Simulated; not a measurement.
# Mg3Sb2, a composed functional: a self-consistent calculation at fixed positions

Program: an electronic-structure code (development build), plane waves with its own PAW datasets. The cell is a known structure type with other elements put in, at an estimated volume, with no exact symmetry. It was generated, and needn't be a real material.

## Input

Lengths are in Å, energies in eV and positions fractional. Keys for the starting density, mixing and convergence are left out.

```yaml
crystal:
  lattice:
    - [4.43771978, -0.0291745, 0.03998481]
    - [-2.24412531, 3.98829389, -0.00747381]
    - [0.06321509, 0.02285389, 6.97386841]
  atoms:
    - { symbol: Mg, position: [0.314598, 0.680086, 0.610889] }
    - { symbol: Mg, position: [0.619813, 0.363707, 0.367072] }
    - { symbol: Sb, position: [0.290307, 0.665311, 0.237385] }
    - { symbol: Sb, position: [0.715508, 0.42468, 0.786137] }
    - { symbol: Mg, position: [0.917298, 0.972255, 0.980785] }
kpoints:
  mp_grid: { grid: [3, 3, 2], shift: [0, 0, 0] }
magnetization:
  spin_polarized: false
scf:
  occupations: { method: fermi_dirac }
hamiltonian:
  pseudopotentials: { kind: paw }
  xc: { exchange: pbe, correlation: pbe, exx: { coeff: 0.255 } }
basis:
  ecutwfc: 420
```

## Result

The hybrid ran on the mesh above. Its free energy and density were then corrected to a 5×5×3 mesh, by adding the change that a PBE run showed between the two meshes.

- Free energy: -18750.3458 eV per cell, -3750.0692 eV per atom (its zero depends on the PAW datasets)
- Valence electrons: 60
- k-points at the start of the run: 10
- Spin: not polarised

Electrons near each atom are the smooth valence density's integral over a sphere (radii in Å: Mg 1.40, Sb 1.40). The spheres may overlap, only waves up to 11 Å⁻¹ are summed, and the values aren't ionic charges.

| Atom | Electrons |
|---|---|
| Mg 1 | 9.08 |
| Mg 2 | 9.02 |
| Sb 3 | 13.38 |
| Sb 4 | 13.36 |
| Mg 5 | 8.82 |

Long-wave Fourier components of the smooth valence density, as its integral over the cell times exp(-iG·r), in electrons:

| h k l | d, Å | Re | Im |
|---|---|---|---|
| 0 0 1 | 6.973 | -0.01 | -0.11 |
| 0 1 0 | 3.973 | -16.2 | 7.06 |
| 1 -1 0 | 3.896 | -8.57 | -2.14 |
| 1 0 0 | 3.853 | -7.06 | 2.15 |
| 0 0 2 | 3.486 | -11.1 | 4.78 |
| 0 1 1 | 3.462 | 15.0 | -1.60 |
| 0 1 -1 | 3.442 | 6.35 | 0.70 |
| 1 -1 1 | 3.419 | 16.8 | 4.03 |
| 1 0 1 | 3.400 | 0.35 | 10.3 |
| 1 -1 -1 | 3.383 | 2.90 | -0.80 |
| 1 0 -1 | 3.345 | 22.5 | 3.54 |
| 0 1 2 | 2.629 | 29.7 | -3.15 |
| 1 -1 2 | 2.615 | 27.6 | 10.6 |
| 0 1 -2 | 2.612 | 3.24 | 1.65 |

This state isn't known to be the ground state.
